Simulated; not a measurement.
# PbCrS6, r2SCAN with spin-orbit coupling: a self-consistent calculation at fixed positions

Program: an electronic-structure code (development build), plane waves with its own PAW datasets. The cell is a known structure type with other elements put in, at an estimated volume. It was generated, and needn't be a real material.

## Input

Lengths are in Å, energies in eV and positions fractional. Keys for the starting density, mixing and convergence are left out.

```yaml
crystal:
  lattice:
    - [3.059606, 5.299393, 0.0]
    - [-3.059606, 5.299393, 0.0]
    - [0.0, -3.532928, 5.585472]
  atoms:
    - { symbol: Pb, position: [0.5, 0.5, 0.5] }
    - { symbol: Cr, position: [0.0, 0.0, 0.0], spin: 3, spin_axis: [0.5, 0.86603, 0.0] }
    - { symbol: S, position: [0.22, 0.63, 0.775] }
    - { symbol: S, position: [0.925, 0.22, 0.775] }
    - { symbol: S, position: [0.63, 0.925, 0.775] }
    - { symbol: S, position: [0.78, 0.37, 0.225] }
    - { symbol: S, position: [0.075, 0.78, 0.225] }
    - { symbol: S, position: [0.37, 0.075, 0.225] }
kpoints:
  mp_grid: { grid: [4, 4, 3], shift: [0.5, 0.5, 0.5] }
magnetization:
  noncollinear: true
  spin_orbit: true
scf:
  occupations: { method: fermi_dirac }
hamiltonian:
  pseudopotentials: { kind: paw_fr }
  xc: r2scan
basis:
  ecutwfc: 500
```

## Result

- Free energy: -20699.7706 eV per cell, -2587.4713 eV per atom (its zero depends on the PAW datasets)
- Energy extrapolated to zero smearing: -20699.6763 eV per cell
- Valence electrons: 64
- k-points at the start of the run: 24
- Spin: spinor wavefunctions
- Total spin moment of the cell: about (-0.9, -1.5, 0.0) μB

Electrons near each atom are the smooth valence density's integral over a sphere (radii in Å: Pb 1.40, Cr 1.40, S 1.32). The spheres may overlap, only waves up to 11 Å⁻¹ are summed, and the values aren't ionic charges. The spin moments are the program's own, under a smooth weight round each atom that overlaps its neighbours', so an atom can show some of a neighbour's spin and they needn't add up to the total.

| Atom | Electrons | Spin moment (x, y, z), μB |
|---|---|---|
| Pb 1 | 12.02 | 0.00, 0.01, 0.00 |
| Cr 2 | 14.38 | 0.78, 1.35, 0.00 |
| S 3 | 5.19 | -0.20, -0.34, 0.00 |
| S 4 | 5.19 | -0.20, -0.34, 0.00 |
| S 5 | 5.19 | -0.20, -0.35, 0.00 |
| S 6 | 5.19 | -0.20, -0.34, 0.00 |
| S 7 | 5.19 | -0.20, -0.34, 0.00 |
| S 8 | 5.19 | -0.20, -0.35, 0.00 |

Long-wave Fourier components of the smooth valence density, as its integral over the cell times exp(-iG·r), in electrons:

| h k l | d, Å | Re | Im |
|---|---|---|---|
| 0 0 1 | 5.585 | 5.37 | 0.00 |
| 0 1 0 | 5.053 | 4.61 | 0.00 |
| 1 0 0 | 5.053 | 4.61 | 0.00 |
| 1 1 -1 | 5.053 | 4.60 | 0.00 |
| 1 1 0 | 4.479 | 23.5 | 0.00 |
| 1 0 -1 | 4.479 | 23.5 | 0.00 |
| 0 1 -1 | 4.479 | 23.5 | 0.00 |
| 0 1 1 | 3.286 | 17.2 | 0.00 |
| 1 0 1 | 3.286 | 17.2 | 0.00 |
| 1 1 -2 | 3.286 | 17.2 | 0.00 |
| 1 -1 0 | 3.060 | 9.69 | 0.00 |
| 1 2 -1 | 3.060 | 9.69 | 0.00 |
| 2 1 -1 | 3.060 | 9.69 | 0.00 |
| 1 1 1 | 2.832 | 0.52 | 0.00 |

This state isn't known to be the ground state.
